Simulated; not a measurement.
# RhH, ωPBEh: a self-consistent calculation at fixed positions

Program: an electronic-structure code (development build), plane waves with its own PAW datasets. The cell is a known structure type with other elements put in, at an estimated volume. It was generated, and needn't be a real material.

## Input

Lengths are in Å, energies in eV and positions fractional. Keys for the starting density, mixing and convergence are left out.

```yaml
crystal:
  lattice:
    - [2.475858, 0.0, 0.0]
    - [0.0, 2.475858, 0.0]
    - [0.0, 0.0, 3.237799]
  atoms:
    - { symbol: Rh, position: [0.0, 0.0, 0.0] }
    - { symbol: H, position: [0.5, 0.5, 0.5] }
kpoints:
  mp_grid: { grid: [5, 5, 4], shift: [0, 0, 0] }
magnetization:
  spin_polarized: false
scf:
  occupations: { method: gaussian, width: 0.0194 }
hamiltonian:
  pseudopotentials: { kind: paw }
  xc: wpbeh
basis:
  ecutwfc: 420
```

## Result

The hybrid ran on the mesh above. Its free energy and density were then corrected to a 7×7×6 mesh, by adding the change that a PBE run showed between the two meshes.

- Free energy: -6416.4261 eV per cell, -3208.2130 eV per atom (its zero depends on the PAW datasets)
- Valence electrons: 18
- k-points at the start of the run: 18
- Spin: not polarised

Electrons near each atom are the smooth valence density's integral over a sphere (radii in Å: Rh 1.40, H 0.66). The spheres may overlap, only waves up to 11 Å⁻¹ are summed, and the values aren't ionic charges.

| Atom | Electrons |
|---|---|
| Rh 1 | 16.36 |
| H 2 | 0.46 |

Long-wave Fourier components of the smooth valence density, as its integral over the cell times exp(-iG·r), in electrons:

| h k l | d, Å | Re | Im |
|---|---|---|---|
| 0 0 1 | 3.238 | 10.7 | 0.00 |
| 0 1 0 | 2.476 | 8.41 | 0.00 |
| 1 0 0 | 2.476 | 8.41 | 0.00 |
| 0 1 1 | 1.967 | 6.82 | 0.00 |
| 0 1 -1 | 1.967 | 6.82 | 0.00 |
| 1 0 1 | 1.967 | 6.82 | 0.00 |
| 1 0 -1 | 1.967 | 6.82 | 0.00 |
| 1 1 0 | 1.751 | 5.52 | 0.00 |
| 1 -1 0 | 1.751 | 5.52 | 0.00 |
| 0 0 2 | 1.619 | 4.77 | 0.00 |
| 1 1 1 | 1.540 | 3.88 | 0.00 |
| 1 1 -1 | 1.540 | 3.88 | 0.00 |
| 1 -1 1 | 1.540 | 3.88 | 0.00 |
| 1 -1 -1 | 1.540 | 3.88 | 0.00 |

A later search on this cell and these settings reached a lower state, so the state above isn't the ground state.
